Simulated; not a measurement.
# Er2Ni2Si4, PBE +U: a self-consistent calculation at fixed positions

Program: an electronic-structure code (development build), plane waves with its own PAW datasets. The cell matches entry 2207923 of the Crystallography Open Database, at 1.040 times its volume per atom.

## Input

Lengths are in Å, energies in eV and positions fractional. Keys for the starting density, mixing and convergence are left out.

```yaml
crystal:
  lattice:
    - [1.99692442, 8.35888865, 0.0]
    - [1.99692442, -8.35888865, 0.0]
    - [0.0, 0.0, -3.98331285]
  atoms:
    - { symbol: Er, position: [0.10553, 0.89447, 0.75], spin: 3.0 }
    - { symbol: Er, position: [0.89447, 0.10553, 0.25], spin: -3.0 }
    - { symbol: Ni, position: [0.32389, 0.67611, 0.75], spin: 2.0 }
    - { symbol: Ni, position: [0.67611, 0.32389, 0.25], spin: -2.0 }
    - { symbol: Si, position: [0.46055, 0.53945, 0.75] }
    - { symbol: Si, position: [0.53945, 0.46055, 0.25] }
    - { symbol: Si, position: [0.74973, 0.25027, 0.75] }
    - { symbol: Si, position: [0.25027, 0.74973, 0.25] }
kpoints:
  mp_grid: { grid: [5, 5, 5], shift: [0.5, 0.5, 0.0] }
magnetization:
  spin_polarized: true
scf:
  occupations: { method: fermi_dirac }
hamiltonian:
  pseudopotentials: { kind: paw }
  xc: pbe
  hubbard:
    projectors: all-electron-ortho-atomic
    sites:
      - { species: Er, l: f, u: 3.09, j: 0.82 }
      - { species: Ni, l: d, u: 3.39, j: 0.41 }
basis:
  ecutwfc: 420
```

## Result

- Free energy: -38401.7834 eV per cell, -4800.2229 eV per atom (its zero depends on the PAW datasets)
- Energy extrapolated to zero smearing: -38401.7112 eV per cell
- Valence electrons: 96
- k-points at the start of the run: 63 (the crystal's symmetry wasn't imposed)
- Spin: collinear
- Total spin moment of the cell: about 0.0 μB

Electrons near each atom are the smooth valence density's integral over a sphere (radii in Å: Er 1.40, Ni 1.38, Si 1.40). The spheres may overlap, only waves up to 11 Å⁻¹ are summed, and the values aren't ionic charges. The spin moments are the program's own, from other spheres that don't overlap.

| Atom | Electrons | Spin moment, μB |
|---|---|---|
| Er 1 | 19.85 | 2.91 |
| Er 2 | 19.85 | -2.91 |
| Ni 3 | 18.19 | 0.00 |
| Ni 4 | 18.19 | 0.00 |
| Si 5 | 3.56 | 0.00 |
| Si 6 | 3.56 | 0.00 |
| Si 7 | 3.58 | 0.00 |
| Si 8 | 3.58 | 0.00 |

Long-wave Fourier components of the smooth valence density, as its integral over the cell times exp(-iG·r), in electrons:

| h k l | d, Å | Re | Im |
|---|---|---|---|
| 1 -1 0 | 8.359 | -11.6 | 0.00 |
| 2 -2 0 | 4.179 | -32.7 | 0.00 |
| 0 1 0 | 3.885 | 8.94 | 0.00 |
| 1 0 0 | 3.885 | 8.94 | 0.00 |
| 1 -1 1 | 3.596 | 5.72 | 0.00 |
| 1 -1 -1 | 3.596 | -5.72 | 0.00 |
| 1 -2 0 | 3.246 | 13.8 | 0.00 |
| 2 -1 0 | 3.246 | 13.8 | 0.00 |
| 2 -2 1 | 2.884 | 37.2 | 0.00 |
| 2 -2 -1 | 2.884 | -37.2 | 0.00 |
| 3 -3 0 | 2.786 | 4.98 | 0.00 |
| 0 1 1 | 2.781 | -39.0 | 0.00 |
| 0 1 -1 | 2.781 | 39.0 | 0.00 |
| 1 0 1 | 2.781 | 39.0 | 0.00 |

This state isn't known to be the ground state. An open f shell has many self-consistent states, and a run often ends in a higher one.
